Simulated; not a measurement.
# Si3Sr, r2SCAN: a self-consistent calculation at fixed positions

Program: an electronic-structure code (development build), plane waves with its own PAW datasets. The cell is a known structure type with other elements put in, at an estimated volume. It was generated, and needn't be a real material.

## Input

Lengths are in Å, energies in eV and positions fractional. Keys for the starting density, mixing and convergence are left out.

```yaml
crystal:
  lattice:
    - [4.10834, 0.0, 0.0]
    - [0.0, 4.10834, 0.0]
    - [0.0, 0.0, 4.10834]
  atoms:
    - { symbol: Si, position: [0.0, 0.5, 0.5] }
    - { symbol: Si, position: [0.5, 0.0, 0.5] }
    - { symbol: Si, position: [0.5, 0.5, 0.0] }
    - { symbol: Sr, position: [0.0, 0.0, 0.0] }
kpoints:
  mp_grid: { grid: [5, 5, 5], shift: [0.0, 0.0, 0.0] }
magnetization:
  spin_polarized: false
scf:
  occupations: { method: fermi_dirac }
  lower_state_search: "off"
hamiltonian:
  pseudopotentials: { kind: paw }
  xc: r2scan
basis:
  ecutwfc: 500
```

## Result

- Free energy: -5470.6431 eV per cell, -1367.6608 eV per atom (its zero depends on the PAW datasets)
- Energy extrapolated to zero smearing: -5470.6072 eV per cell
- Valence electrons: 22
- k-points at the start of the run: 10
- Spin: not polarised

Electrons near each atom are the smooth valence density's integral over a sphere (radii in Å: Si 1.40, Sr 1.40). The spheres may overlap, only waves up to 11 Å⁻¹ are summed, and the values aren't ionic charges.

| Atom | Electrons |
|---|---|
| Si 1 | 3.20 |
| Si 2 | 3.20 |
| Si 3 | 3.20 |
| Sr 4 | 8.49 |

Long-wave Fourier components of the smooth valence density, as its integral over the cell times exp(-iG·r), in electrons:

| h k l | d, Å | Re | Im |
|---|---|---|---|
| 0 0 1 | 4.108 | 4.42 | 0.00 |
| 0 1 0 | 4.108 | 4.42 | 0.00 |
| 1 0 0 | 4.108 | 4.42 | 0.00 |
| 0 1 1 | 2.905 | 3.50 | 0.00 |
| 0 1 -1 | 2.905 | 3.50 | 0.00 |
| 1 0 1 | 2.905 | 3.50 | 0.00 |
| 1 0 -1 | 2.905 | 3.50 | 0.00 |
| 1 1 0 | 2.905 | 3.50 | 0.00 |
| 1 -1 0 | 2.905 | 3.50 | 0.00 |
| 1 1 1 | 2.372 | 4.32 | 0.00 |
| 1 1 -1 | 2.372 | 4.32 | 0.00 |
| 1 -1 1 | 2.372 | 4.32 | 0.00 |
| 1 -1 -1 | 2.372 | 4.32 | 0.00 |
| 0 0 2 | 2.054 | 2.51 | 0.00 |

This state isn't known to be the ground state.
